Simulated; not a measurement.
# Mo2Ta2N2, PBE0: a self-consistent calculation at fixed positions

Program: an electronic-structure code (development build), plane waves with its own PAW datasets. The cell matches entry 1525430 of the Crystallography Open Database, at 1.043 times its volume per atom.

## Input

Lengths are in Å, energies in eV and positions fractional. Keys for the starting density, mixing and convergence are left out.

```yaml
crystal:
  lattice:
    - [3.124497, 0.0, 0.0]
    - [0.0, 3.124497, 0.0]
    - [0.0, 0.0, 7.910118]
  atoms:
    - { symbol: Mo, position: [0.0, 0.5, 0.9], spin: 2.0 }
    - { symbol: Mo, position: [0.5, 0.0, 0.1], spin: -2.0 }
    - { symbol: Ta, position: [0.0, 0.5, 0.335] }
    - { symbol: Ta, position: [0.5, 0.0, 0.665] }
    - { symbol: "N", position: [0.0, 0.5, 0.617] }
    - { symbol: "N", position: [0.5, 0.0, 0.383] }
kpoints:
  mp_grid: { grid: [4, 4, 1], shift: [0, 0, 0] }
magnetization:
  spin_polarized: true
scf:
  occupations: { method: fermi_dirac }
hamiltonian:
  pseudopotentials: { kind: paw }
  xc: pbe0
basis:
  ecutwfc: 420
```

## Result

The hybrid ran on the mesh above. Its free energy and density were then corrected to a 6×6×3 mesh, by adding the change that a PBE run showed between the two meshes.

- Free energy: -30548.3726 eV per cell, -5091.3954 eV per atom (its zero depends on the PAW datasets)
- Valence electrons: 64
- k-points at the start of the run: 6
- Spin: collinear
- Total spin moment of the cell: about 0.0 μB

Electrons near each atom are the smooth valence density's integral over a sphere (radii in Å: Mo 1.40, Ta 1.40, N 1.02). The spheres may overlap, only waves up to 11 Å⁻¹ are summed, and the values aren't ionic charges. The spin moments are the program's own, from other spheres that don't overlap.

| Atom | Electrons | Spin moment, μB |
|---|---|---|
| Mo 1 | 12.84 | 0.08 |
| Mo 2 | 12.84 | -0.08 |
| Ta 3 | 11.32 | -0.09 |
| Ta 4 | 11.32 | 0.09 |
| N 5 | 5.06 | 0.00 |
| N 6 | 5.06 | 0.00 |

Long-wave Fourier components of the smooth valence density, as its integral over the cell times exp(-iG·r), in electrons:

| h k l | d, Å | Re | Im |
|---|---|---|---|
| 0 0 1 | 7.910 | 1.91 | 0.00 |
| 0 0 2 | 3.955 | -1.32 | 0.00 |
| 0 1 1 | 2.906 | 0.00 | -2.32 |
| 0 1 -1 | 2.906 | 0.00 | 2.32 |
| 1 0 1 | 2.906 | 0.00 | 2.32 |
| 1 0 -1 | 2.906 | 0.00 | -2.32 |
| 0 0 3 | 2.637 | 10.2 | 0.00 |
| 0 1 2 | 2.452 | 0.00 | -14.4 |
| 0 1 -2 | 2.452 | 0.00 | 14.4 |
| 1 0 2 | 2.452 | 0.00 | 14.4 |
| 1 0 -2 | 2.452 | 0.00 | -14.4 |
| 1 1 0 | 2.209 | -23.3 | 0.00 |
| 1 -1 0 | 2.209 | -23.3 | 0.00 |
| 1 1 1 | 2.128 | -0.32 | 0.00 |

This state isn't known to be the ground state.
